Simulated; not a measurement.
# AsLa, r2SCAN: a self-consistent calculation at fixed positions

Program: an electronic-structure code (development build), plane waves with its own PAW datasets. The cell matches entry 1527913 of the Crystallography Open Database, at 1.010 times its volume per atom.

## Input

Lengths are in Å, energies in eV and positions fractional. Keys for the starting density, mixing and convergence are left out.

```yaml
crystal:
  lattice:
    - [0.0, 3.086097, 3.086097]
    - [3.086097, 0.0, 3.086097]
    - [3.086097, 3.086097, 0.0]
  atoms:
    - { symbol: As, position: [0.0, 0.0, 0.0] }
    - { symbol: La, position: [0.5, 0.5, 0.5] }
kpoints:
  mp_grid: { grid: [5, 5, 5], shift: [0.0, 0.0, 0.0] }
magnetization:
  spin_polarized: false
scf:
  occupations: { method: fermi_dirac, width: 0.0458 }
  lower_state_search: "off"
hamiltonian:
  pseudopotentials: { kind: paw }
  xc: r2scan
basis:
  ecutwfc: 500
```

## Result

- Free energy: -11132.9124 eV per cell, -5566.4562 eV per atom (its zero depends on the PAW datasets)
- Energy extrapolated to zero smearing: -11132.9110 eV per cell
- Valence electrons: 26
- k-points at the start of the run: 10
- Spin: not polarised

Electrons near each atom are the smooth valence density's integral over a sphere (radii in Å: As 1.40, La 1.40). The spheres may overlap, only waves up to 11 Å⁻¹ are summed, and the values aren't ionic charges.

| Atom | Electrons |
|---|---|
| As 1 | 14.25 |
| La 2 | 8.15 |

Long-wave Fourier components of the smooth valence density, as its integral over the cell times exp(-iG·r), in electrons:

| h k l | d, Å | Re | Im |
|---|---|---|---|
| 0 0 1 | 3.563 | 6.16 | 0.00 |
| 0 1 0 | 3.563 | 6.16 | 0.00 |
| 1 0 0 | 3.563 | 6.16 | 0.00 |
| 1 1 1 | 3.563 | 6.16 | 0.00 |
| 0 1 1 | 3.086 | 14.5 | 0.00 |
| 1 0 1 | 3.086 | 14.5 | 0.00 |
| 1 1 0 | 3.086 | 14.5 | 0.00 |
| 0 1 -1 | 2.182 | 9.65 | 0.00 |
| 1 0 -1 | 2.182 | 9.65 | 0.00 |
| 1 1 2 | 2.182 | 9.65 | 0.00 |
| 1 2 1 | 2.182 | 9.65 | 0.00 |
| 1 -1 0 | 2.182 | 9.65 | 0.00 |
| 2 1 1 | 2.182 | 9.65 | 0.00 |
| 1 1 -1 | 1.861 | 5.47 | 0.00 |

This state isn't known to be the ground state.
